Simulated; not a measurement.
# Cl4Se4Y2Br, r2SCAN: a self-consistent calculation at fixed positions

Program: an electronic-structure code (development build), plane waves with its own PAW datasets. The cell is a crystal's, with a point defect. It was generated, and needn't be a real material.

## Input

Lengths are in Å, energies in eV and positions fractional. Keys for the starting density, mixing and convergence are left out.

```yaml
crystal:
  lattice:
    - [6.850662, 0.086714, -0.009925]
    - [-3.342591, 6.177083, 0.06008]
    - [-2.837677, 1.971483, 7.177321]
  atoms:
    - { symbol: Cl, position: [0.577444, 0.351197, 0.217092] }
    - { symbol: Cl, position: [0.415318, 0.627833, 0.821018] }
    - { symbol: Se, position: [0.906615, 0.117941, 0.668569] }
    - { symbol: Se, position: [0.071228, 0.874464, 0.318626] }
    - { symbol: Cl, position: [0.1376, 0.515418, 0.201937] }
    - { symbol: Cl, position: [0.80829, 0.486427, 0.77876] }
    - { symbol: Se, position: [0.261812, 0.045578, 0.8579] }
    - { symbol: Se, position: [0.737839, 0.929021, 0.152061] }
    - { symbol: "Y", position: [0.149895, 0.274402, 0.009819] }
    - { symbol: "Y", position: [0.87794, 0.765737, 0.984783] }
    - { symbol: Br, position: [0.523902, 0.786596, 0.449866] }
kpoints:
  mp_grid: { grid: [3, 3, 3], shift: [0.5, 0.0, 0.0] }
magnetization:
  spin_polarized: false
scf:
  occupations: { method: gaussian, width: 0.0399 }
  lower_state_search: "off"
hamiltonian:
  pseudopotentials: { kind: paw }
  xc: r2scan
basis:
  ecutwfc: 500
```

## Result

- Free energy: -36771.9918 eV per cell, -3342.9083 eV per atom (its zero depends on the PAW datasets)
- Energy extrapolated to zero smearing: -36771.9871 eV per cell
- Valence electrons: 121
- k-points at the start of the run: 14
- Spin: not polarised

Electrons near each atom are the smooth valence density's integral over a sphere (radii in Å: Cl 1.28, Se 1.40, Y 1.40, Br 1.40). The spheres may overlap, only waves up to 11 Å⁻¹ are summed, and the values aren't ionic charges.

| Atom | Electrons |
|---|---|
| Cl 1 | 6.21 |
| Cl 2 | 6.26 |
| Se 3 | 14.84 |
| Se 4 | 15.01 |
| Cl 5 | 6.24 |
| Cl 6 | 6.20 |
| Se 7 | 14.93 |
| Se 8 | 15.00 |
| Y 9 | 8.82 |
| Y 10 | 8.96 |
| Br 11 | 5.85 |

Long-wave Fourier components of the smooth valence density, as its integral over the cell times exp(-iG·r), in electrons:

| h k l | d, Å | Re | Im |
|---|---|---|---|
| 0 0 1 | 7.155 | 24.0 | -2.94 |
| 0 1 0 | 5.974 | 28.3 | 7.56 |
| 1 0 0 | 5.931 | 24.0 | 2.36 |
| 1 -1 -1 | 5.614 | 14.6 | -4.51 |
| 0 1 1 | 5.380 | 18.0 | -2.83 |
| 1 -1 0 | 5.337 | 23.2 | 3.84 |
| 1 0 -1 | 5.126 | -3.40 | -4.23 |
| 1 0 1 | 4.157 | 5.64 | -4.54 |
| 0 1 -1 | 4.064 | -16.5 | -1.36 |
| 1 -1 -2 | 3.851 | -32.2 | 5.62 |
| 1 -1 1 | 3.591 | 8.15 | -4.85 |
| 1 1 0 | 3.585 | 6.81 | 0.19 |
| 0 0 2 | 3.578 | -19.7 | 2.64 |
| 0 1 2 | 3.533 | -16.5 | 2.14 |

This state isn't known to be the ground state.
